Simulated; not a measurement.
# Yb2Cu2Ga6, PBE: a self-consistent calculation at fixed positions

Program: an electronic-structure code (development build), plane waves with its own PAW datasets. The cell is strained, with displaced atoms. It was generated, and needn't be a real material.

## Input

Lengths are in Å, energies in eV and positions fractional. Keys for the starting density, mixing and convergence are left out.

```yaml
crystal:
  lattice:
    - [-0.016502, 4.169344, -0.039205]
    - [5.992205, -2.107845, 0.08858]
    - [2.937769, 0.061512, -7.801013]
  atoms:
    - { symbol: Yb, position: [0.004639, 0.956427, 0.508958] }
    - { symbol: Yb, position: [0.003318, 0.0258, 0.007762] }
    - { symbol: Cu, position: [0.392513, 0.825237, 0.817001] }
    - { symbol: Cu, position: [0.640981, 0.225236, 0.175917] }
    - { symbol: Ga, position: [0.699322, 0.471178, 0.878541] }
    - { symbol: Ga, position: [0.232219, 0.525087, 0.112482] }
    - { symbol: Ga, position: [0.225057, 0.497321, 0.608989] }
    - { symbol: Ga, position: [0.719539, 0.489633, 0.377018] }
    - { symbol: Ga, position: [0.380063, 0.808623, 0.291045] }
    - { symbol: Ga, position: [0.575819, 0.181241, 0.707975] }
kpoints:
  mp_grid: { grid: [5, 3, 3], shift: [0.0, 0.5, 0.5] }
magnetization:
  spin_polarized: false
scf:
  occupations: { method: fermi_dirac }
  lower_state_search: "off"
hamiltonian:
  pseudopotentials: { kind: paw }
  xc: pbe
basis:
  ecutwfc: 420
```

## Result

- Free energy: -63541.0537 eV per cell, -6354.1054 eV per atom (its zero depends on the PAW datasets)
- Energy extrapolated to zero smearing: -63540.9150 eV per cell
- Valence electrons: 164
- k-points at the start of the run: 23
- Spin: not polarised

Electrons near each atom are the smooth valence density's integral over a sphere (radii in Å: Yb 1.40, Cu 1.40, Ga 1.40). The spheres may overlap, only waves up to 11 Å⁻¹ are summed, and the values aren't ionic charges.

| Atom | Electrons |
|---|---|
| Yb 1 | 21.98 |
| Yb 2 | 22.02 |
| Cu 3 | 18.80 |
| Cu 4 | 18.64 |
| Ga 5 | 11.98 |
| Ga 6 | 12.04 |
| Ga 7 | 11.96 |
| Ga 8 | 11.97 |
| Ga 9 | 12.23 |
| Ga 10 | 12.54 |

Long-wave Fourier components of the smooth valence density, as its integral over the cell times exp(-iG·r), in electrons:

| h k l | d, Å | Re | Im |
|---|---|---|---|
| 0 0 1 | 7.833 | 9.24 | 0.20 |
| 0 1 0 | 5.624 | 15.0 | -0.33 |
| 0 1 1 | 5.556 | -4.47 | -4.01 |
| 0 1 -1 | 3.971 | 10.3 | -14.4 |
| 1 -1 0 | 3.927 | -11.2 | -6.68 |
| 0 0 2 | 3.917 | 3.39 | -4.64 |
| 0 1 2 | 3.899 | -10.2 | 0.85 |
| 1 0 0 | 3.891 | -4.48 | -1.39 |
| 1 0 1 | 3.690 | 2.35 | -2.21 |
| 1 -1 -1 | 3.663 | -5.34 | 6.02 |
| 1 -1 1 | 3.375 | -10.1 | 8.00 |
| 1 0 -1 | 3.311 | -15.1 | 6.14 |
| 0 2 1 | 2.992 | -12.0 | -6.39 |
| 1 0 2 | 2.969 | 44.1 | -12.9 |

This state isn't known to be the ground state.
